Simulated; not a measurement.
# N4Nb4Cr4, a composed functional +U: a self-consistent calculation at fixed positions

Program: an electronic-structure code (development build), plane waves with its own PAW datasets. The cell is a slab in vacuum. It was generated, and needn't be a real material.

## Input

Lengths are in Å, energies in eV and positions fractional. Keys for the starting density, mixing and convergence are left out.

```yaml
crystal:
  lattice:
    - [2.946317, 0.0, 0.0]
    - [0.065366, 7.158727, 0.0]
    - [0.0, 0.0, 17.378425]
  atoms:
    - { symbol: "N", position: [0.453201, 0.339941, 0.13043] }
    - { symbol: "N", position: [0.46506, 0.346513, 0.313109] }
    - { symbol: "N", position: [0.0011, 0.670313, 0.03364] }
    - { symbol: "N", position: [0.990552, 0.636621, 0.210638] }
    - { symbol: Nb, position: [0.425575, 0.655214, 0.136868], spin: 1.0 }
    - { symbol: Nb, position: [0.474694, 0.657368, 0.313039], spin: -1.0 }
    - { symbol: Nb, position: [0.996385, 0.342788, 0.036403], spin: 1.0 }
    - { symbol: Nb, position: [0.922305, 0.31514, 0.220241], spin: -1.0 }
    - { symbol: Cr, position: [0.432612, 0.100785, 0.138442], spin: 3.0 }
    - { symbol: Cr, position: [0.471802, 0.086395, 0.299106], spin: -3.0 }
    - { symbol: Cr, position: [0.03208, 0.911635, 0.046898], spin: 3.0 }
    - { symbol: Cr, position: [0.995797, 0.907599, 0.226461], spin: -3.0 }
kpoints:
  mp_grid: { grid: [6, 3, 1], shift: [0.5, 0.0, 0.0] }
magnetization:
  spin_polarized: true
scf:
  occupations: { method: cold, width: 0.0538 }
hamiltonian:
  pseudopotentials: { kind: paw }
  xc: { exchange: { pbe: 0.42, b88: 0.58 }, correlation: pbe }
  hubbard:
    projectors: all-electron-ortho-atomic
    sites:
      - { species: Cr, l: d, u_eff: 1.68 }
      - { species: Nb, l: d, u_eff: 0.68 }
basis:
  ecutwfc: 420
```

## Result

- Free energy: -33295.4449 eV per cell, -2774.6204 eV per atom (its zero depends on the PAW datasets)
- Energy extrapolated to zero smearing: -33295.4442 eV per cell
- Valence electrons: 128
- k-points at the start of the run: 9
- Spin: collinear
- Total spin moment of the cell: about -1.4 μB

Electrons near each atom are the smooth valence density's integral over a sphere (radii in Å: N 1.02, Nb 1.40, Cr 1.40). The spheres may overlap, only waves up to 11 Å⁻¹ are summed, and the values aren't ionic charges. The spin moments are the program's own, from other spheres that don't overlap.

| Atom | Electrons | Spin moment, μB |
|---|---|---|
| N 1 | 5.27 | 0.01 |
| N 2 | 4.91 | 0.05 |
| N 3 | 4.89 | -0.14 |
| N 4 | 5.28 | 0.00 |
| Nb 5 | 12.11 | -0.08 |
| Nb 6 | 11.28 | -0.68 |
| Nb 7 | 11.32 | -0.10 |
| Nb 8 | 11.95 | 0.20 |
| Cr 9 | 14.52 | -1.32 |
| Cr 10 | 13.94 | -2.05 |
| Cr 11 | 13.85 | 2.08 |
| Cr 12 | 14.13 | 1.64 |

Long-wave Fourier components of the smooth valence density, as the integral over the cell of the density times exp(-iG·r), in electrons:

| h k l | d, Å | Re | Im |
|---|---|---|---|
| 0 0 1 | 17.378 | 45.6 | -92.0 |
| 0 0 2 | 8.689 | -28.8 | -35.1 |
| 0 1 0 | 7.159 | 9.40 | -1.59 |
| 0 1 1 | 6.619 | 1.28 | -8.46 |
| 0 1 -1 | 6.619 | 5.17 | 8.02 |
| 0 0 3 | 5.793 | 6.38 | 2.91 |
| 0 1 2 | 5.525 | -6.21 | -1.46 |
| 0 1 -2 | 5.525 | -4.40 | 6.47 |
| 0 1 3 | 4.503 | 0.59 | 5.04 |
| 0 1 -3 | 4.503 | -2.30 | -1.29 |
| 0 0 4 | 4.345 | 11.2 | -22.1 |
| 0 1 4 | 3.714 | 5.27 | -1.40 |
| 0 1 -4 | 3.714 | 3.83 | 5.16 |
| 0 2 0 | 3.579 | -3.70 | -1.85 |

This state isn't known to be the ground state.
